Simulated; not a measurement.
# Sr2GaTaO6, PBE: a self-consistent calculation at fixed positions

Program: an electronic-structure code (development build), plane waves with its own PAW datasets. The cell is strained, with displaced atoms. It was generated, and needn't be a real material.

## Input

Lengths are in Å, energies in eV and positions fractional. Keys for the starting density, mixing and convergence are left out.

```yaml
crystal:
  lattice:
    - [0.055756, 5.559634, 0.03424]
    - [5.541625, 0.055756, -0.081527]
    - [2.856412, 2.783452, -3.930642]
  atoms:
    - { symbol: Sr, position: [0.722753, 0.273412, 0.447626] }
    - { symbol: Sr, position: [0.226194, 0.816158, 0.48083] }
    - { symbol: Ga, position: [0.013864, 0.990701, 0.010129] }
    - { symbol: Ta, position: [0.499183, 0.486597, 0.02593] }
    - { symbol: O, position: [0.226377, 0.247793, 0.479583] }
    - { symbol: O, position: [0.711681, 0.774927, 0.518874] }
    - { symbol: O, position: [0.229319, 0.281753, 0.984185] }
    - { symbol: O, position: [0.180248, 0.682279, 0.110471] }
    - { symbol: O, position: [0.801426, 0.728359, 0.005102] }
    - { symbol: O, position: [0.765213, 0.268736, 0.960355] }
kpoints:
  mp_grid: { grid: [4, 4, 5], shift: [0.5, 0.0, 0.0] }
magnetization:
  spin_polarized: false
scf:
  occupations: { method: fermi_dirac }
  lower_state_search: "off"
hamiltonian:
  pseudopotentials: { kind: paw }
  xc: pbe
basis:
  ecutwfc: 420
```

## Result

- Free energy: -24217.9392 eV per cell, -2421.7939 eV per atom (its zero depends on the PAW datasets)
- Energy extrapolated to zero smearing: -24217.9392 eV per cell
- Valence electrons: 82
- k-points at the start of the run: 40
- Spin: not polarised

Electrons near each atom are the smooth valence density's integral over a sphere (radii in Å: Sr 1.40, Ga 1.40, Ta 1.40, O 0.95). The spheres may overlap, only waves up to 11 Å⁻¹ are summed, and the values aren't ionic charges.

| Atom | Electrons |
|---|---|
| Sr 1 | 8.23 |
| Sr 2 | 8.17 |
| Ga 3 | 13.05 |
| Ta 4 | 12.27 |
| O 5 | 5.88 |
| O 6 | 5.75 |
| O 7 | 5.75 |
| O 8 | 5.78 |
| O 9 | 5.79 |
| O 10 | 5.77 |

Long-wave Fourier components of the smooth valence density, as its integral over the cell times exp(-iG·r), in electrons:

| h k l | d, Å | Re | Im |
|---|---|---|---|
| 0 1 1 | 4.583 | -2.92 | 0.80 |
| 1 0 0 | 4.556 | 6.09 | -0.80 |
| 1 0 1 | 4.502 | 3.08 | 0.06 |
| 0 1 0 | 4.456 | -0.46 | -1.02 |
| 1 1 1 | 3.964 | 16.8 | 0.55 |
| 0 0 1 | 3.905 | 15.5 | -6.44 |
| 1 -1 0 | 3.884 | 16.3 | -5.41 |
| 1 1 2 | 2.799 | 13.0 | -1.72 |
| 1 -1 -1 | 2.796 | 15.2 | -3.28 |
| 2 0 1 | 2.779 | 13.4 | 4.86 |
| 0 2 1 | 2.769 | 13.2 | -3.71 |
| 1 1 0 | 2.765 | 12.6 | 1.71 |
| 1 -1 1 | 2.714 | 12.4 | 0.93 |
| 1 2 2 | 2.395 | 4.36 | 0.02 |

This state isn't known to be the ground state.
